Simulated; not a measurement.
# F6PdAg, PBE with spin-orbit coupling: a self-consistent calculation at fixed positions

Program: an electronic-structure code (development build), plane waves with its own PAW datasets. The cell is a known structure type with other elements put in, at an estimated volume. It was generated, and needn't be a real material.

## Input

Lengths are in Å, energies in eV and positions fractional. Keys for the starting density, mixing and convergence are left out.

```yaml
crystal:
  lattice:
    - [2.495823, 4.322886, 0.0]
    - [-2.495823, 4.322886, 0.0]
    - [0.0, -2.881924, 4.601722]
  atoms:
    - { symbol: F, position: [0.244, 0.624, 0.775] }
    - { symbol: F, position: [0.907, 0.244, 0.775] }
    - { symbol: F, position: [0.624, 0.907, 0.775] }
    - { symbol: F, position: [0.756, 0.376, 0.225] }
    - { symbol: F, position: [0.093, 0.756, 0.225] }
    - { symbol: F, position: [0.376, 0.093, 0.225] }
    - { symbol: Pd, position: [0.0, 0.0, 0.0], spin: 1, spin_axis: [0.0, -0.53077, 0.84751] }
    - { symbol: Ag, position: [0.5, 0.5, 0.5] }
kpoints:
  mp_grid: { grid: [4, 4, 4], shift: [0.0, 0.0, 0.0] }
magnetization:
  noncollinear: true
  spin_orbit: true
scf:
  occupations: { method: fermi_dirac }
hamiltonian:
  pseudopotentials: { kind: paw_fr }
  xc: pbe
basis:
  ecutwfc: 420
```

## Result

- Free energy: -19410.3301 eV per cell, -2426.2913 eV per atom (its zero depends on the PAW datasets)
- Energy extrapolated to zero smearing: -19410.2577 eV per cell
- Valence electrons: 79
- k-points at the start of the run: 36
- Spin: spinor wavefunctions
- Total spin moment of the cell: about (0.0, -0.5, 0.8) μB

Electrons near each atom are the smooth valence density's integral over a sphere (radii in Å: F 0.96, Pd 1.40, Ag 1.40). The spheres may overlap, only waves up to 11 Å⁻¹ are summed, and the values aren't ionic charges. The spin moments are the program's own, under a smooth weight round each atom that overlaps its neighbours', so an atom can show some of a neighbour's spin and they needn't add up to the total.

| Atom | Electrons | Spin moment (x, y, z), μB |
|---|---|---|
| F 1 | 6.74 | 0.00, -0.04, 0.06 |
| F 2 | 6.74 | 0.00, -0.04, 0.06 |
| F 3 | 6.74 | 0.00, -0.04, 0.06 |
| F 4 | 6.74 | 0.00, -0.04, 0.06 |
| F 5 | 6.74 | 0.00, -0.04, 0.06 |
| F 6 | 6.74 | 0.00, -0.04, 0.06 |
| Pd 7 | 18.66 | 0.00, -0.04, 0.07 |
| Ag 8 | 18.17 | 0.02, -0.24, 0.39 |

Long-wave Fourier components of the smooth valence density, as its integral over the cell times exp(-iG·r), in electrons:

| h k l | d, Å | Re | Im |
|---|---|---|---|
| 0 0 1 | 4.602 | 4.79 | 0.00 |
| 0 1 0 | 4.125 | 0.79 | 0.00 |
| 1 0 0 | 4.125 | 0.79 | 0.00 |
| 1 1 -1 | 4.125 | 0.79 | 0.00 |
| 0 1 -1 | 3.664 | 30.1 | 0.00 |
| 1 0 -1 | 3.664 | 30.1 | 0.00 |
| 1 1 0 | 3.664 | 30.1 | 0.00 |
| 0 1 1 | 2.697 | 19.6 | 0.00 |
| 1 0 1 | 2.697 | 19.6 | 0.00 |
| 1 1 -2 | 2.697 | 19.6 | 0.00 |
| 1 -1 0 | 2.496 | 6.42 | 0.00 |
| 1 2 -1 | 2.496 | 6.42 | 0.00 |
| 2 1 -1 | 2.496 | 6.42 | 0.00 |
| 0 1 -2 | 2.327 | -1.85 | 0.00 |

This state isn't known to be the ground state.
